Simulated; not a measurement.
# B2, r2SCAN: a self-consistent calculation at fixed positions

Program: an electronic-structure code (development build), plane waves with its own PAW datasets. The system is an isolated atom, molecule or cluster in a periodic box.

## Input

Lengths are in Å, energies in eV and positions fractional. Keys for the starting density, mixing and convergence are left out.

```yaml
crystal:
  lattice:
    - [11.401973, 0.0, 0.0]
    - [0.0, 12.413645, 0.0]
    - [0.0, 0.0, 11.140792]
  atoms:
    - { symbol: B, position: [0.471941634, 0.437149197, 0.521040572], spin: 1.0 }
    - { symbol: B, position: [0.528058366, 0.562850803, 0.478959428], spin: 1.0 }
kpoints:
  mp_grid: { grid: [1, 1, 1], shift: [0.0, 0.0, 0.0] }
magnetization:
  spin_polarized: true
scf:
  occupations: { method: gaussian, width: 0.0201 }
hamiltonian:
  pseudopotentials: { kind: paw }
  xc: r2scan
basis:
  ecutwfc: 500
```

## Result

- Free energy: -303.9050 eV per cell, -151.9525 eV per atom (its zero depends on the PAW datasets)
- Energy extrapolated to zero smearing: -303.9050 eV per cell
- Valence electrons: 6
- k-points at the start of the run: 1 (the crystal's symmetry wasn't imposed)
- Spin: collinear
- Total spin moment of the cell: about 2.0 μB

Electrons near each atom are the smooth valence density's integral over a sphere (radii in Å: B 1.15). The spheres may overlap, only waves up to 11 Å⁻¹ are summed, and the values aren't ionic charges. The spin moments are the program's own, from other spheres that don't overlap.

| Atom | Electrons | Spin moment, μB |
|---|---|---|
| B 1 | 2.17 | 0.07 |
| B 2 | 2.20 | 0.50 |

Long-wave Fourier components of the smooth valence density, as its integral over the cell times exp(-iG·r), in electrons:

| h k l | d, Å | Re | Im |
|---|---|---|---|
| 0 1 0 | 12.414 | -5.26 | -0.01 |
| 1 0 0 | 11.402 | -5.52 | -0.01 |
| 0 0 1 | 11.141 | -5.53 | 0.01 |
| 1 1 0 | 8.397 | 4.51 | 0.01 |
| 1 -1 0 | 8.397 | 5.17 | -0.01 |
| 0 1 1 | 8.291 | 5.10 | 0.01 |
| 0 1 -1 | 8.291 | 4.61 | 0.01 |
| 1 0 1 | 7.968 | 5.21 | 0.00 |
| 1 0 -1 | 7.968 | 4.98 | 0.02 |
| 1 1 1 | 6.706 | -4.49 | -0.02 |
| 1 1 -1 | 6.706 | -3.84 | 0.00 |
| 1 -1 1 | 6.706 | -4.65 | 0.02 |
| 1 -1 -1 | 6.706 | -4.91 | 0.01 |
| 0 2 0 | 6.207 | 3.47 | 0.00 |

This state isn't known to be the ground state.
